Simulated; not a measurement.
# Yb3Li3Hg3, r2SCAN: a self-consistent calculation at fixed positions

Program: an electronic-structure code (development build), plane waves with its own PAW datasets. The cell is a known structure type with other elements put in, then strained and with its atoms displaced. It was generated, and needn't be a real material.

## Input

Lengths are in Å, energies in eV and positions fractional. Keys for the starting density, mixing and convergence are left out.

```yaml
crystal:
  lattice:
    - [2.429775, 4.233406, -0.009594]
    - [-2.48017, 4.262502, -0.009805]
    - [0.000469, -0.024871, 10.861679]
  atoms:
    - { symbol: Yb, position: [0.963116, 0.0159, 0.333359] }
    - { symbol: Yb, position: [0.00058, 0.929556, 0.6784] }
    - { symbol: Yb, position: [0.005142, 0.936278, 0.981819] }
    - { symbol: Li, position: [0.28467, 0.429517, 0.21492] }
    - { symbol: Li, position: [0.305744, 0.343984, 0.735845] }
    - { symbol: Li, position: [0.600389, 0.707166, 0.486266] }
    - { symbol: Hg, position: [0.613678, 0.64844, 0.158526] }
    - { symbol: Hg, position: [0.676804, 0.653064, 0.838159] }
    - { symbol: Hg, position: [0.355666, 0.3082, 0.503588] }
kpoints:
  mp_grid: { grid: [4, 4, 2], shift: [0.0, 0.0, 0.0] }
magnetization:
  spin_polarized: true
scf:
  occupations: { method: fermi_dirac }
hamiltonian:
  pseudopotentials: { kind: paw }
  xc: r2scan
basis:
  ecutwfc: 500
```

## Result

- Free energy: -83518.5713 eV per cell, -9279.8413 eV per atom (its zero depends on the PAW datasets)
- Energy extrapolated to zero smearing: -83518.4040 eV per cell
- Valence electrons: 141
- k-points at the start of the run: 20
- Spin: collinear, with every site's spin moment under 0.01 μB

Electrons near each atom are the smooth valence density's integral over a sphere (radii in Å: Yb 1.40, Li 1.40, Hg 1.40). The spheres may overlap, only waves up to 11 Å⁻¹ are summed, and the values aren't ionic charges.

| Atom | Electrons |
|---|---|
| Yb 1 | 21.96 |
| Yb 2 | 22.02 |
| Yb 3 | 21.95 |
| Li 4 | 2.79 |
| Li 5 | 2.82 |
| Li 6 | 2.69 |
| Hg 7 | 18.63 |
| Hg 8 | 18.65 |
| Hg 9 | 18.68 |

Long-wave Fourier components of the smooth valence density, as its integral over the cell times exp(-iG·r), in electrons:

| h k l | d, Å | Re | Im |
|---|---|---|---|
| 0 0 1 | 10.862 | 0.23 | 3.90 |
| 0 0 2 | 5.431 | -2.86 | 4.31 |
| 0 1 0 | 4.273 | 26.7 | 24.1 |
| 1 1 0 | 4.248 | 35.3 | 3.75 |
| 1 0 0 | 4.229 | 25.9 | 12.7 |
| 0 1 -1 | 3.979 | 5.35 | 28.0 |
| 0 1 1 | 3.973 | -12.0 | 31.8 |
| 1 1 -1 | 3.962 | 12.2 | -18.8 |
| 1 1 1 | 3.950 | -2.56 | -28.7 |
| 1 0 -1 | 3.944 | 1.64 | 13.3 |
| 1 0 1 | 3.938 | 3.64 | 26.8 |
| 0 0 3 | 3.620 | 7.18 | 1.35 |
| 0 1 -2 | 3.362 | -2.97 | -23.1 |
| 0 1 2 | 3.354 | 5.54 | -7.30 |

This state isn't known to be the ground state.
